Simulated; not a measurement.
# FeO6MgSr2, r2SCAN: a self-consistent calculation at fixed positions

Program: an electronic-structure code (development build), plane waves with its own PAW datasets. The cell is disordered. It was generated, and needn't be a real material.

## Input

Lengths are in Å, energies in eV and positions fractional. Keys for the starting density, mixing and convergence are left out.

```yaml
crystal:
  lattice:
    - [4.37241, 0.221577, -0.052423]
    - [-0.061877, 5.545071, 0.624235]
    - [-0.380017, 1.265982, 5.440276]
  atoms:
    - { symbol: Fe, position: [0.425695, 0.67047, 0.787244] }
    - { symbol: O, position: [0.956632, 0.792559, 0.4441] }
    - { symbol: O, position: [0.50922, 0.714431, 0.388878] }
    - { symbol: O, position: [0.703964, 0.473301, 0.335307] }
    - { symbol: O, position: [0.281056, 0.7493, 0.113903] }
    - { symbol: Mg, position: [0.960886, 0.48484, 0.016318] }
    - { symbol: O, position: [0.309369, 0.996267, 0.323569] }
    - { symbol: O, position: [0.730019, 0.473525, 0.636914] }
    - { symbol: Sr, position: [0.228355, 0.308377, 0.547582] }
    - { symbol: Sr, position: [0.772424, 0.000859, 0.988054] }
kpoints:
  mp_grid: { grid: [4, 4, 4], shift: [0.0, 0.0, 0.5] }
magnetization:
  spin_polarized: false
scf:
  occupations: { method: fermi_dirac, width: 0.0254 }
  lower_state_search: "off"
hamiltonian:
  pseudopotentials: { kind: paw }
  xc: r2scan
total_charge: -2
basis:
  ecutwfc: 500
```

## Result

- Free energy: -16896.1215 eV per cell, -1689.6122 eV per atom (its zero depends on the PAW datasets)
- Energy extrapolated to zero smearing: -16896.1132 eV per cell
- Valence electrons: 84
- k-points at the start of the run: 32
- Spin: not polarised

Electrons near each atom are the smooth valence density's integral over a sphere (radii in Å: Fe 1.40, O 0.95, Mg 1.40, Sr 1.40). The spheres may overlap, only waves up to 11 Å⁻¹ are summed, and the values aren't ionic charges.

| Atom | Electrons |
|---|---|
| Fe 1 | 15.82 |
| O 2 | 5.50 |
| O 3 | 5.61 |
| O 4 | 5.71 |
| O 5 | 5.67 |
| Mg 6 | 9.40 |
| O 7 | 5.57 |
| O 8 | 5.72 |
| Sr 9 | 8.32 |
| Sr 10 | 8.30 |

Long-wave Fourier components of the smooth valence density, as its integral over the cell times exp(-iG·r), in electrons:

| h k l | d, Å | Re | Im |
|---|---|---|---|
| 0 0 1 | 5.257 | -1.65 | 1.20 |
| 0 1 0 | 5.249 | -15.8 | 19.1 |
| 0 1 1 | 4.564 | 1.00 | -5.48 |
| 1 0 0 | 4.359 | -7.44 | -2.21 |
| 1 0 -1 | 3.506 | 4.31 | 9.63 |
| 1 1 0 | 3.465 | 5.85 | -16.8 |
| 1 -1 0 | 3.252 | -4.04 | 5.94 |
| 1 0 1 | 3.223 | 5.46 | -4.66 |
| 0 1 -1 | 3.212 | 2.37 | 11.8 |
| 1 -1 -1 | 3.182 | -1.26 | 7.93 |
| 1 1 1 | 3.124 | 2.29 | 10.7 |
| 0 1 2 | 2.752 | -7.23 | -3.67 |
| 0 2 1 | 2.748 | 16.9 | -10.8 |
| 1 1 -1 | 2.707 | 1.69 | -1.71 |

This state isn't known to be the ground state.
